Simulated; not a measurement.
# V2F4, PBE +U: a self-consistent calculation at fixed positions

Program: an electronic-structure code (development build), plane waves with its own PAW datasets. The cell is a known structure type with other elements put in, at an estimated volume. It was generated, and needn't be a real material.

## Input

Lengths are in Å, energies in eV and positions fractional. Keys for the starting density, mixing and convergence are left out.

```yaml
crystal:
  lattice:
    - [4.93510075, 0.0, 0.0]
    - [0.0, 4.93510075, 0.0]
    - [0.0, 0.0, 3.24409675]
  atoms:
    - { symbol: V, position: [0.0, 0.0, 0.0], spin: 3.0 }
    - { symbol: V, position: [0.5, 0.5, 0.5], spin: -3.0 }
    - { symbol: F, position: [0.304, 0.304, 0.0] }
    - { symbol: F, position: [0.696, 0.696, 0.0] }
    - { symbol: F, position: [0.804, 0.196, 0.5] }
    - { symbol: F, position: [0.196, 0.804, 0.5] }
kpoints:
  mp_grid: { grid: [4, 4, 6], shift: [0.5, 0.5, 0.5] }
magnetization:
  spin_polarized: true
scf:
  occupations: { method: gaussian, width: 0.0365 }
hamiltonian:
  pseudopotentials: { kind: paw }
  xc: pbe
  hubbard:
    projectors: all-electron-ortho-atomic
    sites: [{ species: V, l: d, u_eff: 3.54 }]
basis:
  ecutwfc: 420
```

## Result

- Free energy: -9060.1623 eV per cell, -1510.0271 eV per atom (its zero depends on the PAW datasets)
- Energy extrapolated to zero smearing: -9060.1623 eV per cell
- Valence electrons: 54
- k-points at the start of the run: 18
- Spin: collinear
- Total spin moment of the cell: about 0.0 μB

Electrons near each atom are the smooth valence density's integral over a sphere (radii in Å: V 1.40, F 0.96). The spheres may overlap, only waves up to 11 Å⁻¹ are summed, and the values aren't ionic charges. The spin moments are the program's own, from other spheres that don't overlap.

| Atom | Electrons | Spin moment, μB |
|---|---|---|
| V 1 | 12.06 | 2.30 |
| V 2 | 12.06 | -2.30 |
| F 3 | 6.75 | -0.01 |
| F 4 | 6.75 | -0.01 |
| F 5 | 6.75 | 0.01 |
| F 6 | 6.75 | 0.01 |

Long-wave Fourier components of the smooth valence density, as its integral over the cell times exp(-iG·r), in electrons:

| h k l | d, Å | Re | Im |
|---|---|---|---|
| 1 1 0 | 3.490 | 20.8 | 0.00 |
| 1 -1 0 | 3.490 | 20.8 | 0.00 |
| 0 1 1 | 2.711 | 8.68 | 0.00 |
| 0 1 -1 | 2.711 | 8.68 | 0.00 |
| 1 0 1 | 2.711 | 8.68 | 0.00 |
| 1 0 -1 | 2.711 | 8.68 | 0.00 |
| 0 2 0 | 2.468 | -0.59 | 0.00 |
| 2 0 0 | 2.468 | -0.59 | 0.00 |
| 1 1 1 | 2.376 | -16.7 | 0.00 |
| 1 1 -1 | 2.376 | -16.7 | 0.00 |
| 1 -1 1 | 2.376 | 16.7 | 0.00 |
| 1 -1 -1 | 2.376 | 16.7 | 0.00 |
| 1 2 0 | 2.207 | 10.5 | 0.00 |
| 1 -2 0 | 2.207 | -10.5 | 0.00 |

This state isn't known to be the ground state.
